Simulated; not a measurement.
# Se8Sr4Sb2, r2SCAN: a self-consistent calculation at fixed positions

Program: an electronic-structure code (development build), plane waves with its own PAW datasets. The cell is a known structure type with other elements put in, then strained and with its atoms displaced. It was generated, and needn't be a real material.

## Input

Lengths are in Å, energies in eV and positions fractional. Keys for the starting density, mixing and convergence are left out.

```yaml
crystal:
  lattice:
    - [-10.427731, 0.003765, -0.000465]
    - [0.002097, -5.345848, 3.757513]
    - [-0.001762, 5.345528, 3.757059]
  atoms:
    - { symbol: Se, position: [0.440663, 0.144154, 0.581206] }
    - { symbol: Se, position: [0.560189, 0.572832, 0.138094] }
    - { symbol: Se, position: [0.060389, 0.138449, 0.586001] }
    - { symbol: Se, position: [0.940105, 0.56783, 0.131018] }
    - { symbol: Sr, position: [0.751933, 0.351432, 0.7405] }
    - { symbol: Sr, position: [0.251349, 0.737322, 0.362999] }
    - { symbol: Se, position: [0.749653, 0.838835, 0.695325] }
    - { symbol: Se, position: [0.248947, 0.696061, 0.837457] }
    - { symbol: Sb, position: [0.755326, 0.766544, 0.315668] }
    - { symbol: Sb, position: [0.251348, 0.307689, 0.751986] }
    - { symbol: Se, position: [0.747932, 0.108797, 0.264959] }
    - { symbol: Se, position: [0.24785, 0.26905, 0.110345] }
    - { symbol: Sr, position: [0.998264, 0.998825, 0.00099] }
    - { symbol: Sr, position: [0.505949, 0.008578, 0.013929] }
kpoints:
  mp_grid: { grid: [2, 3, 3], shift: [0.5, 0.5, 0.5] }
magnetization:
  spin_polarized: false
scf:
  occupations: { method: fermi_dirac }
  lower_state_search: "off"
hamiltonian:
  pseudopotentials: { kind: paw }
  xc: r2scan
basis:
  ecutwfc: 500
```

## Result

- Free energy: -71059.6318 eV per cell, -5075.6880 eV per atom (its zero depends on the PAW datasets)
- Energy extrapolated to zero smearing: -71059.5147 eV per cell
- Valence electrons: 198
- k-points at the start of the run: 9
- Spin: not polarised

Electrons near each atom are the smooth valence density's integral over a sphere (radii in Å: Se 1.40, Sr 1.40, Sb 1.40). The spheres may overlap, only waves up to 11 Å⁻¹ are summed, and the values aren't ionic charges.

| Atom | Electrons |
|---|---|
| Se 1 | 15.19 |
| Se 2 | 15.11 |
| Se 3 | 15.19 |
| Se 4 | 15.15 |
| Sr 5 | 7.98 |
| Sr 6 | 7.98 |
| Se 7 | 15.23 |
| Se 8 | 15.19 |
| Sb 9 | 13.46 |
| Sb 10 | 13.48 |
| Se 11 | 15.28 |
| Se 12 | 15.22 |
| Sr 13 | 8.00 |
| Sr 14 | 7.98 |

Long-wave Fourier components of the smooth valence density, as its integral over the cell times exp(-iG·r), in electrons:

| h k l | d, Å | Re | Im |
|---|---|---|---|
| 1 0 0 | 10.428 | 0.43 | 0.47 |
| 0 1 0 | 6.148 | 11.6 | -5.77 |
| 0 0 1 | 6.148 | 11.8 | -2.68 |
| 0 1 -1 | 5.346 | -38.3 | -1.03 |
| 1 -1 0 | 5.297 | 26.5 | 10.2 |
| 1 0 1 | 5.297 | 28.0 | -7.67 |
| 1 0 -1 | 5.295 | -26.4 | -9.83 |
| 1 1 0 | 5.295 | -26.5 | 11.7 |
| 2 0 0 | 5.214 | -39.2 | -0.25 |
| 1 -1 1 | 4.758 | -4.74 | 0.93 |
| 1 1 -1 | 4.756 | 3.57 | -1.16 |
| 2 -1 0 | 3.978 | 3.34 | 9.66 |
| 2 0 1 | 3.977 | 5.69 | -10.2 |
| 2 0 -1 | 3.976 | 5.65 | 8.77 |

This state isn't known to be the ground state.
